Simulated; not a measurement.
# C2F2H4, r2SCAN: a self-consistent calculation at fixed positions

Program: an electronic-structure code (development build), plane waves with its own PAW datasets. The system is an isolated atom, molecule or cluster in a periodic box.

## Input

Lengths are in Å, energies in eV and positions fractional. Keys for the starting density, mixing and convergence are left out.

```yaml
crystal:
  lattice:
    - [13.385632, 0.0, 0.0]
    - [0.0, 13.670065, 0.0]
    - [0.0, 0.0, 13.043166]
  atoms:
    - { symbol: C, position: [0.517275029, 0.550487576, 0.518087769] }
    - { symbol: C, position: [0.48490562, 0.447441788, 0.494779475] }
    - { symbol: F, position: [0.452579449, 0.596005605, 0.581610135] }
    - { symbol: F, position: [0.521908458, 0.600797193, 0.428342234] }
    - { symbol: H, position: [0.592314485, 0.549990279, 0.55117996] }
    - { symbol: H, position: [0.407685515, 0.441186581, 0.505458876] }
    - { symbol: H, position: [0.525772365, 0.399202807, 0.547601673] }
    - { symbol: H, position: [0.505201799, 0.427752625, 0.418389865] }
kpoints:
  mp_grid: { grid: [1, 1, 1], shift: [0.0, 0.0, 0.0] }
magnetization:
  spin_polarized: false
scf:
  occupations: { method: fixed }
  lower_state_search: "off"
hamiltonian:
  pseudopotentials: { kind: paw }
  xc: r2scan
basis:
  ecutwfc: 500
```

## Result

- Free energy: -2186.5373 eV per cell, -273.3172 eV per atom (its zero depends on the PAW datasets)
- Valence electrons: 26
- k-points at the start of the run: 1
- Spin: not polarised

Electrons near each atom are the smooth valence density's integral over a sphere (radii in Å: C 1.06, F 0.96, H 0.66). The spheres may overlap, only waves up to 11 Å⁻¹ are summed, and the values aren't ionic charges.

| Atom | Electrons |
|---|---|
| C 1 | 5.30 |
| C 2 | 4.77 |
| F 3 | 6.88 |
| F 4 | 6.88 |
| H 5 | 0.90 |
| H 6 | 0.93 |
| H 7 | 0.87 |
| H 8 | 0.90 |

Long-wave Fourier components of the smooth valence density, as its integral over the cell times exp(-iG·r), in electrons:

| h k l | d, Å | Re | Im |
|---|---|---|---|
| 0 1 0 | 13.670 | -22.1 | 7.04 |
| 1 0 0 | 13.386 | -24.8 | -0.91 |
| 0 0 1 | 13.043 | -23.6 | 0.81 |
| 1 1 0 | 9.564 | 21.1 | -6.00 |
| 1 -1 0 | 9.564 | 20.9 | 7.48 |
| 0 1 1 | 9.437 | 19.7 | -6.81 |
| 0 1 -1 | 9.437 | 20.5 | -5.31 |
| 1 0 1 | 9.342 | 23.7 | 0.14 |
| 1 0 -1 | 9.342 | 21.3 | 1.38 |
| 1 1 1 | 7.713 | -19.8 | 6.53 |
| 1 1 -1 | 7.713 | -18.6 | 3.84 |
| 1 -1 1 | 7.713 | -20.4 | -6.61 |
| 1 -1 -1 | 7.713 | -17.8 | -6.25 |
| 0 2 0 | 6.835 | 12.2 | -10.9 |

This state isn't known to be the ground state.
